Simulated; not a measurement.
# Yb2Ti2Al4, PBE: a self-consistent calculation at fixed positions

Program: an electronic-structure code (development build), plane waves with its own PAW datasets. The cell is a known structure type with other elements put in, at an estimated volume. It was generated, and needn't be a real material.

## Input

Lengths are in Å, energies in eV and positions fractional. Keys for the starting density, mixing and convergence are left out.

```yaml
crystal:
  lattice:
    - [4.14463045, 0.0, 0.0]
    - [2.07231523, -5.07230539, 0.0]
    - [0.0, 0.0, -7.00038611]
  atoms:
    - { symbol: Yb, position: [0.4359, 0.1282, 0.75] }
    - { symbol: Yb, position: [0.5641, 0.8718, 0.25] }
    - { symbol: Ti, position: [0.7144, 0.5712, 0.75] }
    - { symbol: Ti, position: [0.2856, 0.4288, 0.25] }
    - { symbol: Al, position: [0.151, 0.698, 0.946] }
    - { symbol: Al, position: [0.849, 0.302, 0.446] }
    - { symbol: Al, position: [0.849, 0.302, 0.054] }
    - { symbol: Al, position: [0.151, 0.698, 0.554] }
kpoints:
  mp_grid: { grid: [5, 4, 3], shift: [0.5, 0.5, 0.5] }
magnetization:
  spin_polarized: true
scf:
  occupations: { method: fermi_dirac }
hamiltonian:
  pseudopotentials: { kind: paw }
  xc: pbe
basis:
  ecutwfc: 420
```

## Result

- Free energy: -34739.1947 eV per cell, -4342.3993 eV per atom (its zero depends on the PAW datasets)
- Energy extrapolated to zero smearing: -34738.9983 eV per cell
- Valence electrons: 84
- k-points at the start of the run: 20
- Spin: collinear, with every site's spin moment under 0.01 μB

Electrons near each atom are the smooth valence density's integral over a sphere (radii in Å: Yb 1.40, Ti 1.40, Al 1.40). The spheres may overlap, only waves up to 11 Å⁻¹ are summed, and the values aren't ionic charges.

| Atom | Electrons |
|---|---|
| Yb 1 | 22.15 |
| Yb 2 | 22.15 |
| Ti 3 | 11.25 |
| Ti 4 | 11.25 |
| Al 5 | 2.33 |
| Al 6 | 2.33 |
| Al 7 | 2.33 |
| Al 8 | 2.33 |

Long-wave Fourier components of the smooth valence density, as its integral over the cell times exp(-iG·r), in electrons:

| h k l | d, Å | Re | Im |
|---|---|---|---|
| 0 1 0 | 5.072 | 8.36 | 0.00 |
| 0 1 1 | 4.107 | 18.2 | 0.00 |
| 0 1 -1 | 4.107 | -18.2 | 0.00 |
| 1 0 0 | 3.837 | -35.5 | 0.00 |
| 1 1 0 | 3.837 | -35.5 | 0.00 |
| 0 0 2 | 3.500 | -49.4 | 0.00 |
| 1 0 1 | 3.365 | -0.99 | 0.00 |
| 1 0 -1 | 3.365 | 0.99 | 0.00 |
| 1 1 1 | 3.365 | 0.99 | 0.00 |
| 1 1 -1 | 3.365 | -0.99 | 0.00 |
| 0 1 2 | 2.881 | -9.93 | 0.00 |
| 0 1 -2 | 2.881 | -9.93 | 0.00 |
| 1 2 0 | 2.620 | -3.52 | 0.00 |
| 1 -1 0 | 2.620 | -3.52 | 0.00 |

This state isn't known to be the ground state.
